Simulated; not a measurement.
# Hg8O4Cl4, a composed functional: a self-consistent calculation at fixed positions

Program: an electronic-structure code (development build), plane waves with its own PAW datasets. The cell is strained, with displaced atoms. It was generated, and needn't be a real material.

## Input

Lengths are in Å, energies in eV and positions fractional. Keys for the starting density, mixing and convergence are left out.

```yaml
crystal:
  lattice:
    - [0.10624, 5.913945, -0.009771]
    - [5.971304, -2.849427, 0.056096]
    - [2.486272, 0.060867, -9.079865]
  atoms:
    - { symbol: Hg, position: [0.50128, 0.488911, 0.001741] }
    - { symbol: Hg, position: [0.00933, 0.496912, 0.49776] }
    - { symbol: Hg, position: [0.608402, 0.996081, 0.751401] }
    - { symbol: Hg, position: [0.407796, 0.019284, 0.245165] }
    - { symbol: Hg, position: [0.12443, 0.875706, 0.903144] }
    - { symbol: Hg, position: [0.251077, 0.111616, 0.591737] }
    - { symbol: Hg, position: [0.862692, 0.100068, 0.098461] }
    - { symbol: Hg, position: [0.749943, 0.912796, 0.384215] }
    - { symbol: O, position: [0.245103, 0.167556, 0.062601] }
    - { symbol: O, position: [0.106124, 0.847629, 0.437814] }
    - { symbol: O, position: [0.710263, 0.839959, 0.930178] }
    - { symbol: O, position: [0.906765, 0.172873, 0.565901] }
    - { symbol: Cl, position: [0.481077, 0.386561, 0.351261] }
    - { symbol: Cl, position: [0.093747, 0.613867, 0.149707] }
    - { symbol: Cl, position: [0.522342, 0.626907, 0.647141] }
    - { symbol: Cl, position: [0.890401, 0.37648, 0.854266] }
kpoints:
  mp_grid: { grid: [4, 3, 2], shift: [0.5, 0.0, 0.5] }
magnetization:
  spin_polarized: false
scf:
  occupations: { method: fermi_dirac, width: 0.0971 }
  lower_state_search: "off"
hamiltonian:
  pseudopotentials: { kind: paw }
  xc: { exchange: { b88: 0.24, slater: 0.76 }, correlation: lyp }
basis:
  ecutwfc: 420
```

## Result

- Free energy: -114499.9938 eV per cell, -7156.2496 eV per atom (its zero depends on the PAW datasets)
- Energy extrapolated to zero smearing: -114499.9937 eV per cell
- Valence electrons: 212
- k-points at the start of the run: 12
- Spin: not polarised

Electrons near each atom are the smooth valence density's integral over a sphere (radii in Å: Hg 1.40, O 0.95, Cl 1.28). The spheres may overlap, only waves up to 11 Å⁻¹ are summed, and the values aren't ionic charges.

| Atom | Electrons |
|---|---|
| Hg 1 | 18.69 |
| Hg 2 | 18.76 |
| Hg 3 | 18.72 |
| Hg 4 | 18.61 |
| Hg 5 | 18.48 |
| Hg 6 | 18.53 |
| Hg 7 | 18.62 |
| Hg 8 | 18.52 |
| O 9 | 5.61 |
| O 10 | 5.51 |
| O 11 | 5.59 |
| O 12 | 5.62 |
| Cl 13 | 6.15 |
| Cl 14 | 6.13 |
| Cl 15 | 6.12 |
| Cl 16 | 6.14 |

Long-wave Fourier components of the smooth valence density, as its integral over the cell times exp(-iG·r), in electrons:

| h k l | d, Å | Re | Im |
|---|---|---|---|
| 0 0 1 | 9.101 | 1.60 | -2.61 |
| 0 1 0 | 5.822 | 48.8 | -3.73 |
| 0 1 1 | 5.596 | -3.54 | 0.46 |
| 1 0 0 | 5.344 | 1.00 | 1.48 |
| 1 -1 0 | 5.201 | 0.87 | 2.89 |
| 1 0 1 | 4.872 | -10.9 | 4.04 |
| 1 -1 -1 | 4.748 | 13.7 | -0.80 |
| 0 0 2 | 4.550 | 27.3 | 0.72 |
| 0 1 -1 | 4.418 | 3.14 | 5.11 |
| 1 0 -1 | 4.383 | -13.7 | 2.69 |
| 1 -1 1 | 4.314 | 15.8 | -2.62 |
| 0 1 2 | 4.135 | -71.3 | -2.19 |
| 1 0 2 | 3.692 | 19.9 | -6.19 |
| 1 -1 -2 | 3.630 | 21.1 | -0.46 |

This state isn't known to be the ground state.
